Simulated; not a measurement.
# Pt4As8, r2SCAN: a self-consistent calculation at fixed positions

Program: an electronic-structure code (development build), plane waves with its own PAW datasets. The cell is a slab in vacuum. It was generated, and needn't be a real material.

## Input

Lengths are in Å, energies in eV and positions fractional. Keys for the starting density, mixing and convergence are left out.

```yaml
crystal:
  lattice:
    - [8.264957, 0.0, 0.0]
    - [-0.059939, 5.861086, 0.0]
    - [0.0, 0.0, 20.24547216]
  atoms:
    - { symbol: Pt, position: [0.814177, 0.004971, 0.47697894] }
    - { symbol: Pt, position: [0.308134, 0.987151, 0.47741043] }
    - { symbol: Pt, position: [0.054647, 0.499218, 0.57719238] }
    - { symbol: Pt, position: [0.553018, 0.491237, 0.5797835] }
    - { symbol: As, position: [0.309531, 0.383181, 0.43051036] }
    - { symbol: As, position: [0.915392, 0.603021, 0.47646604] }
    - { symbol: As, position: [0.455014, 0.111512, 0.57559464] }
    - { symbol: As, position: [0.560761, 0.888685, 0.41984696] }
    - { symbol: As, position: [0.297999, 0.600293, 0.52032262] }
    - { symbol: As, position: [0.698526, 0.391697, 0.47528539] }
    - { symbol: As, position: [0.664443, 0.888735, 0.58015304] }
    - { symbol: As, position: [0.056143, 0.108782, 0.53351662] }
kpoints:
  mp_grid: { grid: [2, 3, 1], shift: [0.0, 0.5, 0.0] }
magnetization:
  spin_polarized: false
scf:
  occupations: { method: gaussian, width: 0.0468 }
  lower_state_search: "off"
hamiltonian:
  pseudopotentials: { kind: paw }
  xc: r2scan
efield:
  axis: 3
  dipole_correction: true
basis:
  ecutwfc: 500
```

## Result

- Free energy: -89059.5063 eV per cell, -7421.6255 eV per atom (its zero depends on the PAW datasets)
- Energy extrapolated to zero smearing: -89059.4990 eV per cell
- Valence electrons: 192
- k-points at the start of the run: 4
- Spin: not polarised

Electrons near each atom are the smooth valence density's integral over a sphere (radii in Å: Pt 1.40, As 1.40). The spheres may overlap, only waves up to 11 Å⁻¹ are summed, and the values aren't ionic charges.

| Atom | Electrons |
|---|---|
| Pt 1 | 17.22 |
| Pt 2 | 17.22 |
| Pt 3 | 17.02 |
| Pt 4 | 17.10 |
| As 5 | 14.07 |
| As 6 | 14.34 |
| As 7 | 14.42 |
| As 8 | 13.90 |
| As 9 | 14.47 |
| As 10 | 14.30 |
| As 11 | 14.28 |
| As 12 | 14.16 |

Long-wave Fourier components of the smooth valence density, as its integral over the cell times exp(-iG·r), in electrons:

| h k l | d, Å | Re | Im |
|---|---|---|---|
| 0 0 1 | 20.245 | -178 | 12.7 |
| 0 0 2 | 10.123 | 139 | -20.5 |
| 1 0 0 | 8.264 | -21.7 | 2.09 |
| 1 0 1 | 7.652 | 16.0 | -1.97 |
| 1 0 -1 | 7.652 | 18.4 | -1.11 |
| 0 0 3 | 6.748 | -87.6 | 20.2 |
| 1 0 2 | 6.402 | -4.42 | 0.67 |
| 1 0 -2 | 6.402 | -6.47 | -0.33 |
| 0 1 0 | 5.861 | -0.69 | -1.47 |
| 0 1 1 | 5.630 | 1.33 | -4.68 |
| 0 1 -1 | 5.630 | -1.42 | 7.79 |
| 1 0 3 | 5.227 | -8.27 | 1.31 |
| 1 0 -3 | 5.227 | -10.9 | 1.33 |
| 0 1 2 | 5.072 | -0.39 | 8.75 |

This state isn't known to be the ground state.
